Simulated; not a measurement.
# Yb4Pd8Si4, a composed functional: a self-consistent calculation at fixed positions

Program: an electronic-structure code (development build), plane waves with its own PAW datasets. The cell is a known structure type with other elements put in, then strained and with its atoms displaced. It was generated, and needn't be a real material.

## Input

Lengths are in Å, energies in eV and positions fractional. Keys for the starting density, mixing and convergence are left out.

```yaml
crystal:
  lattice:
    - [6.941199, -0.055277, 0.019391]
    - [-0.053208, 6.690365, 0.014436]
    - [0.014602, 0.011294, 5.213825]
  atoms:
    - { symbol: Yb, position: [0.038986, 0.239269, 0.636479] }
    - { symbol: Yb, position: [0.472694, 0.750525, 0.126665] }
    - { symbol: Yb, position: [0.521277, 0.24997, 0.869724] }
    - { symbol: Yb, position: [0.979139, 0.752863, 0.372347] }
    - { symbol: Pd, position: [0.182861, 0.052715, 0.098658] }
    - { symbol: Pd, position: [0.321583, 0.963351, 0.593302] }
    - { symbol: Pd, position: [0.687931, 0.446462, 0.396215] }
    - { symbol: Pd, position: [0.807322, 0.556775, 0.921923] }
    - { symbol: Pd, position: [0.810323, 0.955041, 0.913978] }
    - { symbol: Pd, position: [0.685799, 0.05976, 0.420761] }
    - { symbol: Pd, position: [0.319539, 0.538296, 0.595885] }
    - { symbol: Pd, position: [0.183187, 0.454854, 0.104982] }
    - { symbol: Si, position: [0.375836, 0.253373, 0.373397] }
    - { symbol: Si, position: [0.116837, 0.741242, 0.86718] }
    - { symbol: Si, position: [0.876671, 0.244689, 0.135907] }
    - { symbol: Si, position: [0.61162, 0.757048, 0.62571] }
kpoints:
  mp_grid: { grid: [3, 3, 4], shift: [0.0, 0.5, 0.5] }
magnetization:
  spin_polarized: false
scf:
  occupations: { method: fermi_dirac }
  lower_state_search: standard
hamiltonian:
  pseudopotentials: { kind: paw }
  xc: { exchange: r2scan, correlation: pbe }
basis:
  ecutwfc: 500
```

## Result

- Free energy: -113664.4846 eV per cell, -7104.0303 eV per atom (its zero depends on the PAW datasets)
- Energy extrapolated to zero smearing: -113664.1743 eV per cell
- Valence electrons: 256
- k-points at the start of the run: 18
- Spin: not polarised

Electrons near each atom are the smooth valence density's integral over a sphere (radii in Å: Yb 1.40, Pd 1.40, Si 1.40). The spheres may overlap, only waves up to 11 Å⁻¹ are summed, and the values aren't ionic charges.

| Atom | Electrons |
|---|---|
| Yb 1 | 22.30 |
| Yb 2 | 22.28 |
| Yb 3 | 22.31 |
| Yb 4 | 22.27 |
| Pd 5 | 17.74 |
| Pd 6 | 17.80 |
| Pd 7 | 17.75 |
| Pd 8 | 17.70 |
| Pd 9 | 17.75 |
| Pd 10 | 17.81 |
| Pd 11 | 17.79 |
| Pd 12 | 17.77 |
| Si 13 | 4.32 |
| Si 14 | 4.00 |
| Si 15 | 4.19 |
| Si 16 | 4.03 |

Long-wave Fourier components of the smooth valence density, as its integral over the cell times exp(-iG·r), in electrons:

| h k l | d, Å | Re | Im |
|---|---|---|---|
| 1 0 0 | 6.941 | -1.89 | -2.08 |
| 0 1 0 | 6.690 | 1.90 | -3.37 |
| 0 0 1 | 5.214 | 0.70 | -1.62 |
| 1 -1 0 | 4.855 | 4.04 | -1.07 |
| 1 1 0 | 4.779 | -0.90 | 1.45 |
| 1 0 1 | 4.180 | -8.67 | -0.32 |
| 1 0 -1 | 4.157 | -11.3 | 5.23 |
| 0 1 1 | 4.121 | 29.4 | 6.84 |
| 0 1 -1 | 4.104 | -33.6 | -0.38 |
| 1 -1 1 | 3.554 | 10.7 | 4.64 |
| 1 -1 -1 | 3.552 | 14.6 | -2.28 |
| 1 1 1 | 3.535 | -14.3 | -5.08 |
| 1 1 -1 | 3.510 | -11.4 | -0.28 |
| 2 0 0 | 3.470 | -3.81 | -2.71 |

This state isn't known to be the ground state.
